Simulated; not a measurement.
# SbBr4, a composed functional: a self-consistent calculation at fixed positions

Program: an electronic-structure code (development build), plane waves with its own PAW datasets. The system is an isolated atom, molecule or cluster in a periodic box.

## Input

Lengths are in Å, energies in eV and positions fractional. Keys for the starting density, mixing and convergence are left out.

```yaml
crystal:
  lattice:
    - [13.99738, 0.0, 0.0]
    - [0.0, 13.99738, 0.0]
    - [0.0, 0.0, 13.99738]
  atoms:
    - { symbol: Sb, position: [0.5, 0.5, 0.5] }
    - { symbol: Br, position: [0.599859644, 0.599859644, 0.599859644] }
    - { symbol: Br, position: [0.599859644, 0.400140356, 0.400140356] }
    - { symbol: Br, position: [0.400140356, 0.599859644, 0.400140356] }
    - { symbol: Br, position: [0.400140356, 0.400140356, 0.599859644] }
kpoints:
  mp_grid: { grid: [1, 1, 1], shift: [0, 0, 0] }
magnetization:
  spin_polarized: true
scf:
  occupations: { method: fermi_dirac }
hamiltonian:
  pseudopotentials: { kind: paw }
  xc:
    exchange: pbe
    correlation: pbe
    exx: { coeff: 0.156, omega: 0.134 }
basis:
  ecutwfc: 420
```

## Result

- Free energy: -17625.9853 eV per cell, -3525.1971 eV per atom (its zero depends on the PAW datasets)
- Energy extrapolated to zero smearing: -17625.9808 eV per cell
- Valence electrons: 43
- k-points at the start of the run: 1
- Spin: collinear
- Total spin moment of the cell: about 1.0 μB

Electrons near each atom are the smooth valence density's integral over a sphere (radii in Å: Sb 1.40, Br 1.40). The spheres may overlap, only waves up to 11 Å⁻¹ are summed, and the values aren't ionic charges. The spin moments are the program's own, from other spheres that don't overlap.

| Atom | Electrons | Spin moment, μB |
|---|---|---|
| Sb 1 | 13.24 | 0.15 |
| Br 2 | 6.11 | 0.13 |
| Br 3 | 6.11 | 0.13 |
| Br 4 | 6.11 | 0.13 |
| Br 5 | 6.11 | 0.13 |

Long-wave Fourier components of the smooth valence density, as its integral over the cell times exp(-iG·r), in electrons:

| h k l | d, Å | Re | Im |
|---|---|---|---|
| 0 0 1 | 13.997 | -36.2 | 0.00 |
| 0 1 0 | 13.997 | -36.2 | 0.00 |
| 1 0 0 | 13.997 | -36.2 | 0.00 |
| 0 1 1 | 9.898 | 30.9 | 0.00 |
| 0 1 -1 | 9.898 | 30.9 | 0.00 |
| 1 0 1 | 9.898 | 30.9 | 0.00 |
| 1 0 -1 | 9.898 | 30.9 | 0.00 |
| 1 1 0 | 9.898 | 30.9 | 0.00 |
| 1 -1 0 | 9.898 | 30.9 | 0.00 |
| 1 1 1 | 8.081 | -26.6 | -4.98 |
| 1 1 -1 | 8.081 | -26.6 | 4.98 |
| 1 -1 1 | 8.081 | -26.6 | 4.98 |
| 1 -1 -1 | 8.081 | -26.6 | -4.98 |
| 0 0 2 | 6.999 | 20.5 | 0.00 |

This state isn't known to be the ground state.
